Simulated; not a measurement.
# Cs2H4Li, a composed functional: a self-consistent calculation at fixed positions

Program: an electronic-structure code (development build), plane waves with its own PAW datasets. The cell is a known structure type with other elements put in, at an estimated volume. It was generated, and needn't be a real material.

## Input

Lengths are in Å, energies in eV and positions fractional. Keys for the starting density, mixing and convergence are left out.

```yaml
crystal:
  lattice:
    - [0.0, 4.318071, 0.0]
    - [4.318071, 0.0, 0.0]
    - [2.159036, 2.159036, -7.370803]
  atoms:
    - { symbol: Cs, position: [0.358, 0.358, 0.284] }
    - { symbol: Cs, position: [0.642, 0.642, 0.716] }
    - { symbol: H, position: [0.5, 0.0, 0.0] }
    - { symbol: H, position: [0.0, 0.5, 0.0] }
    - { symbol: Li, position: [0.0, 0.0, 0.0] }
    - { symbol: H, position: [0.137, 0.137, 0.726] }
    - { symbol: H, position: [0.863, 0.863, 0.274] }
kpoints:
  mp_grid: { grid: [3, 3, 1], shift: [0, 0, 0] }
magnetization:
  spin_polarized: false
scf:
  occupations: { method: fermi_dirac }
hamiltonian:
  pseudopotentials: { kind: paw }
  xc: { preset: r2scan0, exx: 0.39 }
basis:
  ecutwfc: 500
```

## Result

The hybrid ran on the mesh above. Its free energy and density were then corrected to a 4×4×3 mesh, by adding the change that an r2SCAN run showed between the two meshes.

- Free energy: -11640.5864 eV per cell, -1662.9409 eV per atom (its zero depends on the PAW datasets)
- Valence electrons: 25
- k-points at the start of the run: 4
- Spin: not polarised

Electrons near each atom are the smooth valence density's integral over a sphere (radii in Å: Cs 1.40, H 0.66, Li 1.40). The spheres may overlap, only waves up to 11 Å⁻¹ are summed, and the values aren't ionic charges.

| Atom | Electrons |
|---|---|
| Cs 1 | 6.69 |
| Cs 2 | 6.69 |
| H 3 | 0.57 |
| H 4 | 0.57 |
| Li 5 | 2.65 |
| H 6 | 0.58 |
| H 7 | 0.58 |

Long-wave Fourier components of the smooth valence density, as its integral over the cell times exp(-iG·r), in electrons:

| h k l | d, Å | Re | Im |
|---|---|---|---|
| 0 0 1 | 7.371 | 1.39 | 0.00 |
| 0 1 0 | 4.144 | -2.67 | 0.00 |
| 0 1 1 | 4.144 | -2.67 | 0.00 |
| 1 0 0 | 4.144 | -2.67 | 0.00 |
| 1 0 1 | 4.144 | -2.67 | 0.00 |
| 0 0 2 | 3.685 | -5.67 | 0.00 |
| 0 1 2 | 3.244 | 6.71 | 0.00 |
| 1 0 2 | 3.244 | 6.71 | 0.00 |
| 0 1 -1 | 3.244 | 6.72 | 0.00 |
| 1 0 -1 | 3.244 | 6.72 | 0.00 |
| 1 1 1 | 3.053 | 8.14 | 0.00 |
| 1 -1 0 | 3.053 | 8.14 | 0.00 |
| 1 1 0 | 2.821 | -1.05 | 0.00 |
| 1 1 2 | 2.821 | -1.05 | 0.00 |

This state isn't known to be the ground state.
